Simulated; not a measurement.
# SiN2, PBE: a self-consistent calculation at fixed positions

Program: an electronic-structure code (development build), plane waves with its own PAW datasets. The cell is a known structure type with other elements put in, then strained and with its atoms displaced. It was generated, and needn't be a real material.

## Input

Lengths are in Å, energies in eV and positions fractional. Keys for the starting density, mixing and convergence are left out.

```yaml
crystal:
  lattice:
    - [-0.066146, 2.562218, 2.599951]
    - [2.548979, -0.006236, 2.540042]
    - [2.629931, 2.583259, -0.087187]
  atoms:
    - { symbol: Si, position: [0.01407, 0.038634, 0.982544] }
    - { symbol: "N", position: [0.215645, 0.265232, 0.238685] }
    - { symbol: "N", position: [0.736942, 0.802076, 0.734939] }
kpoints:
  mp_grid: { grid: [6, 6, 6], shift: [0.5, 0.5, 0.5] }
magnetization:
  spin_polarized: false
scf:
  occupations: { method: fermi_dirac }
  lower_state_search: "off"
hamiltonian:
  pseudopotentials: { kind: paw }
  xc: pbe
basis:
  ecutwfc: 420
```

## Result

- Free energy: -1399.4910 eV per cell, -466.4970 eV per atom (its zero depends on the PAW datasets)
- Energy extrapolated to zero smearing: -1399.4606 eV per cell
- Valence electrons: 14
- k-points at the start of the run: 108
- Spin: not polarised

Electrons near each atom are the smooth valence density's integral over a sphere (radii in Å: Si 1.40, N 1.02). The spheres may overlap, only waves up to 11 Å⁻¹ are summed, and the values aren't ionic charges.

| Atom | Electrons |
|---|---|
| Si 1 | 3.21 |
| N 2 | 4.52 |
| N 3 | 4.50 |

Long-wave Fourier components of the smooth valence density, as its integral over the cell times exp(-iG·r), in electrons:

| h k l | d, Å | Re | Im |
|---|---|---|---|
| 0 0 1 | 3.078 | 0.90 | 0.10 |
| 1 0 0 | 3.045 | 1.38 | -0.03 |
| 0 1 0 | 2.955 | 1.57 | -0.37 |
| 1 1 1 | 2.945 | -0.28 | -0.21 |
| 0 1 1 | 2.619 | -5.22 | 0.67 |
| 1 1 0 | 2.610 | -5.21 | 0.16 |
| 1 0 1 | 2.576 | -5.07 | -1.33 |
| 1 0 -1 | 1.903 | 3.56 | 0.23 |
| 0 1 -1 | 1.843 | 3.16 | -0.96 |
| 1 1 2 | 1.841 | 3.16 | 0.33 |
| 1 -1 0 | 1.832 | 3.05 | 1.15 |
| 2 1 1 | 1.824 | 3.02 | 0.53 |
| 1 2 1 | 1.799 | 2.83 | -0.54 |
| 0 1 2 | 1.605 | -0.43 | 0.01 |

This state isn't known to be the ground state.
